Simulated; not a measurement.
# SeCs2Cl5, a composed functional: a self-consistent calculation at fixed positions

Program: an electronic-structure code (development build), plane waves with its own PAW datasets. The cell is a crystal's, with a point defect. It was generated, and needn't be a real material.

## Input

Lengths are in Å, energies in eV and positions fractional. Keys for the starting density, mixing and convergence are left out.

```yaml
crystal:
  lattice:
    - [0.13298, 5.155655, 5.07893]
    - [5.319984, 0.132965, 5.078945]
    - [5.263633, 5.099318, 0.189316]
  atoms:
    - { symbol: Se, position: [0.998648, 0.9963, 0.005075] }
    - { symbol: Cs, position: [0.246858, 0.246859, 0.243768] }
    - { symbol: Cs, position: [0.749292, 0.746535, 0.758442] }
    - { symbol: Cl, position: [0.772212, 0.237456, 0.230026] }
    - { symbol: Cl, position: [0.230925, 0.764098, 0.240481] }
    - { symbol: Cl, position: [0.76457, 0.236904, 0.760921] }
    - { symbol: Cl, position: [0.232982, 0.236597, 0.761617] }
    - { symbol: Cl, position: [0.767367, 0.762677, 0.233133] }
kpoints:
  mp_grid: { grid: [3, 3, 3], shift: [0.5, 0.5, 0.5] }
magnetization:
  spin_polarized: false
scf:
  occupations: { method: fermi_dirac }
  lower_state_search: "off"
hamiltonian:
  pseudopotentials: { kind: paw }
  xc: { exchange: { rpw86: 0.12, pbe: 0.88 }, correlation: vwn5 }
total_charge: 1
basis:
  ecutwfc: 420
```

## Result

- Free energy: -22505.1109 eV per cell, -2813.1389 eV per atom (its zero depends on the PAW datasets)
- Energy extrapolated to zero smearing: -22505.1100 eV per cell
- Valence electrons: 68
- k-points at the start of the run: 14
- Spin: not polarised

Electrons near each atom are the smooth valence density's integral over a sphere (radii in Å: Se 1.40, Cs 1.40, Cl 1.28). The spheres may overlap, only waves up to 11 Å⁻¹ are summed, and the values aren't ionic charges.

| Atom | Electrons |
|---|---|
| Se 1 | 14.77 |
| Cs 2 | 6.68 |
| Cs 3 | 6.68 |
| Cl 4 | 6.10 |
| Cl 5 | 6.18 |
| Cl 6 | 6.17 |
| Cl 7 | 6.19 |
| Cl 8 | 6.19 |

Long-wave Fourier components of the smooth valence density, as its integral over the cell times exp(-iG·r), in electrons:

| h k l | d, Å | Re | Im |
|---|---|---|---|
| 1 1 1 | 6.051 | 15.9 | -5.95 |
| 1 0 0 | 5.847 | 17.3 | 5.96 |
| 0 1 0 | 5.840 | 16.3 | -5.59 |
| 0 0 1 | 5.754 | 16.9 | -6.18 |
| 0 1 1 | 5.222 | 18.6 | -1.31 |
| 1 0 1 | 5.058 | 7.15 | -0.39 |
| 1 1 0 | 4.979 | 7.22 | -0.17 |
| 1 2 1 | 3.671 | 15.9 | -0.16 |
| 1 1 2 | 3.659 | 15.9 | -0.82 |
| 2 1 1 | 3.616 | 7.06 | -0.23 |
| 1 -1 0 | 3.608 | 15.8 | 0.56 |
| 1 0 -1 | 3.539 | 15.7 | 2.09 |
| 0 1 -1 | 3.484 | 6.79 | 0.77 |
| 1 2 2 | 3.183 | 11.9 | 3.79 |

This state isn't known to be the ground state.
